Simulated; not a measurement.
# YB6, PBE0: a self-consistent calculation at fixed positions

Program: an electronic-structure code (development build), plane waves with its own PAW datasets. The cell is a known structure type with other elements put in, at an estimated volume. It was generated, and needn't be a real material.

## Input

Lengths are in Å, energies in eV and positions fractional. Keys for the starting density, mixing and convergence are left out.

```yaml
crystal:
  lattice:
    - [4.067833, 0.0, 0.0]
    - [0.0, 4.067833, 0.0]
    - [0.0, 0.0, 4.067833]
  atoms:
    - { symbol: "Y", position: [0.5, 0.5, 0.5] }
    - { symbol: B, position: [0.0, 0.0, 0.2989] }
    - { symbol: B, position: [0.0, 0.0, 0.7011] }
    - { symbol: B, position: [0.2989, 0.0, 0.0] }
    - { symbol: B, position: [0.7011, 0.0, 0.0] }
    - { symbol: B, position: [0.0, 0.2989, 0.0] }
    - { symbol: B, position: [0.0, 0.7011, 0.0] }
kpoints:
  mp_grid: { grid: [3, 3, 3], shift: [0, 0, 0] }
magnetization:
  spin_polarized: false
scf:
  occupations: { method: fermi_dirac }
hamiltonian:
  pseudopotentials: { kind: paw }
  xc: pbe0
basis:
  ecutwfc: 420
```

## Result

The hybrid ran on the mesh above. Its free energy and density were then corrected to a 5×5×5 mesh, by adding the change that a PBE run showed between the two meshes.

- Free energy: -4790.1836 eV per cell, -684.3119 eV per atom (its zero depends on the PAW datasets)
- Valence electrons: 29
- k-points at the start of the run: 4
- Spin: not polarised

Electrons near each atom are the smooth valence density's integral over a sphere (radii in Å: Y 1.40, B 1.15). The spheres may overlap, only waves up to 11 Å⁻¹ are summed, and the values aren't ionic charges.

| Atom | Electrons |
|---|---|
| Y 1 | 8.70 |
| B 2 | 3.75 |
| B 3 | 3.75 |
| B 4 | 3.75 |
| B 5 | 3.75 |
| B 6 | 3.75 |
| B 7 | 3.75 |

Long-wave Fourier components of the smooth valence density, as its integral over the cell times exp(-iG·r), in electrons:

| h k l | d, Å | Re | Im |
|---|---|---|---|
| 0 0 1 | 4.068 | -0.04 | 0.00 |
| 0 1 0 | 4.068 | -0.04 | 0.00 |
| 1 0 0 | 4.068 | -0.04 | 0.00 |
| 0 1 1 | 2.876 | 5.94 | 0.00 |
| 0 1 -1 | 2.876 | 5.94 | 0.00 |
| 1 0 1 | 2.876 | 5.94 | 0.00 |
| 1 0 -1 | 2.876 | 5.94 | 0.00 |
| 1 1 0 | 2.876 | 5.94 | 0.00 |
| 1 -1 0 | 2.876 | 5.94 | 0.00 |
| 1 1 1 | 2.349 | -5.43 | 0.00 |
| 1 1 -1 | 2.349 | -5.43 | 0.00 |
| 1 -1 1 | 2.349 | -5.43 | 0.00 |
| 1 -1 -1 | 2.349 | -5.43 | 0.00 |
| 0 0 2 | 2.034 | 4.34 | 0.00 |

This state isn't known to be the ground state.
